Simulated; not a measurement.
# Cl8Ba4, PBE: a self-consistent calculation at fixed positions

Program: an electronic-structure code (development build), plane waves with its own PAW datasets. The cell is a known structure type with other elements put in, at an estimated volume. It was generated, and needn't be a real material.

## Input

Lengths are in Å, energies in eV and positions fractional. Keys for the starting density, mixing and convergence are left out.

```yaml
crystal:
  lattice:
    - [8.085905, 0.0, 0.0]
    - [0.0, 4.842163, 0.0]
    - [0.0, 0.0, 9.691166]
  atoms:
    - { symbol: Cl, position: [0.0284, 0.25, 0.8401] }
    - { symbol: Cl, position: [0.4716, 0.75, 0.3401] }
    - { symbol: Cl, position: [0.5284, 0.25, 0.6599] }
    - { symbol: Cl, position: [0.9716, 0.75, 0.1599] }
    - { symbol: Ba, position: [0.2447, 0.25, 0.1149] }
    - { symbol: Ba, position: [0.2553, 0.75, 0.6149] }
    - { symbol: Ba, position: [0.7447, 0.25, 0.3851] }
    - { symbol: Ba, position: [0.7553, 0.75, 0.8851] }
    - { symbol: Cl, position: [0.1422, 0.25, 0.4272] }
    - { symbol: Cl, position: [0.3578, 0.75, 0.9272] }
    - { symbol: Cl, position: [0.6422, 0.25, 0.0728] }
    - { symbol: Cl, position: [0.8578, 0.75, 0.5728] }
kpoints:
  mp_grid: { grid: [3, 4, 2], shift: [0.0, 0.0, 0.0] }
magnetization:
  spin_polarized: false
scf:
  occupations: { method: cold, width: 0.0517 }
  lower_state_search: "off"
hamiltonian:
  pseudopotentials: { kind: paw }
  xc: pbe
basis:
  ecutwfc: 420
```

## Result

- Free energy: -32464.9686 eV per cell, -2705.4140 eV per atom (its zero depends on the PAW datasets)
- Energy extrapolated to zero smearing: -32464.9686 eV per cell
- Valence electrons: 96
- k-points at the start of the run: 12
- Spin: not polarised

Electrons near each atom are the smooth valence density's integral over a sphere (radii in Å: Cl 1.28, Ba 1.40). The spheres may overlap, only waves up to 11 Å⁻¹ are summed, and the values aren't ionic charges.

| Atom | Electrons |
|---|---|
| Cl 1 | 6.21 |
| Cl 2 | 6.21 |
| Cl 3 | 6.21 |
| Cl 4 | 6.21 |
| Ba 5 | 7.29 |
| Ba 6 | 7.29 |
| Ba 7 | 7.29 |
| Ba 8 | 7.29 |
| Cl 9 | 6.24 |
| Cl 10 | 6.24 |
| Cl 11 | 6.24 |
| Cl 12 | 6.24 |

Long-wave Fourier components of the smooth valence density, as its integral over the cell times exp(-iG·r), in electrons:

| h k l | d, Å | Re | Im |
|---|---|---|---|
| 1 0 1 | 6.209 | -0.10 | 0.00 |
| 1 0 -1 | 6.209 | -0.10 | 0.00 |
| 0 0 2 | 4.846 | 7.34 | 0.00 |
| 0 1 1 | 4.332 | -6.41 | 0.00 |
| 0 1 -1 | 4.332 | 6.41 | 0.00 |
| 1 0 2 | 4.156 | -5.57 | 0.00 |
| 1 0 -2 | 4.156 | 5.57 | 0.00 |
| 2 0 0 | 4.043 | -6.56 | 0.00 |
| 1 1 1 | 3.818 | -3.35 | 0.00 |
| 1 1 -1 | 3.818 | -3.35 | 0.00 |
| 1 -1 1 | 3.818 | 3.35 | 0.00 |
| 1 -1 -1 | 3.818 | 3.35 | 0.00 |
| 2 0 1 | 3.731 | -3.46 | 0.00 |
| 2 0 -1 | 3.731 | 3.46 | 0.00 |

This state isn't known to be the ground state.
